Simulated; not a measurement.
# P2Ir4, PBE: a self-consistent calculation at fixed positions

Program: an electronic-structure code (development build), plane waves with its own PAW datasets. The cell is a slab in vacuum. It was generated, and needn't be a real material.

## Input

Lengths are in Å, energies in eV and positions fractional. Keys for the starting density, mixing and convergence are left out.

```yaml
crystal:
  lattice:
    - [3.933611, 0.0, 0.0]
    - [-0.047153, 5.48613, 0.0]
    - [0.0, 0.0, 10.924095]
  atoms:
    - { symbol: P, position: [0.711064, 0.702047, 0.085915] }
    - { symbol: P, position: [0.286398, 0.231172, 0.28574] }
    - { symbol: Ir, position: [0.205373, 0.996896, 0.074325] }
    - { symbol: Ir, position: [0.762477, 0.521403, 0.273996] }
    - { symbol: Ir, position: [0.283032, 0.485726, 0.094987] }
    - { symbol: Ir, position: [0.785868, 0.98659, 0.283294] }
kpoints:
  mp_grid: { grid: [5, 4, 1], shift: [0.5, 0.5, 0.0] }
magnetization:
  spin_polarized: false
scf:
  occupations: { method: fermi_dirac }
  lower_state_search: "off"
hamiltonian:
  pseudopotentials: { kind: paw }
  xc: pbe
basis:
  ecutwfc: 420
```

## Result

- Free energy: -49248.2749 eV per cell, -8208.0458 eV per atom (its zero depends on the PAW datasets)
- Energy extrapolated to zero smearing: -49248.1537 eV per cell
- Valence electrons: 78
- k-points at the start of the run: 10
- Spin: not polarised

Electrons near each atom are the smooth valence density's integral over a sphere (radii in Å: P 1.39, Ir 1.40). The spheres may overlap, only waves up to 11 Å⁻¹ are summed, and the values aren't ionic charges.

| Atom | Electrons |
|---|---|
| P 1 | 5.49 |
| P 2 | 4.88 |
| Ir 3 | 15.74 |
| Ir 4 | 16.02 |
| Ir 5 | 16.21 |
| Ir 6 | 15.93 |

Long-wave Fourier components of the smooth valence density, as its integral over the cell times exp(-iG·r), in electrons:

| h k l | d, Å | Re | Im |
|---|---|---|---|
| 0 0 1 | 10.924 | 25.0 | -55.2 |
| 0 1 0 | 5.486 | -0.50 | 1.99 |
| 0 0 2 | 5.462 | -14.5 | -16.4 |
| 0 1 1 | 4.903 | -0.02 | 3.81 |
| 0 1 -1 | 4.903 | -1.65 | 0.48 |
| 1 0 0 | 3.933 | 3.26 | 0.40 |
| 0 1 2 | 3.871 | 4.19 | 4.42 |
| 0 1 -2 | 3.871 | 0.89 | -2.88 |
| 1 0 1 | 3.701 | 9.90 | -23.8 |
| 1 0 -1 | 3.701 | -10.3 | -18.4 |
| 0 0 3 | 3.641 | 12.5 | -3.43 |
| 1 -1 0 | 3.210 | 13.4 | -1.34 |
| 1 0 2 | 3.192 | -24.3 | -25.4 |
| 1 0 -2 | 3.192 | 20.6 | -27.7 |

This state isn't known to be the ground state.
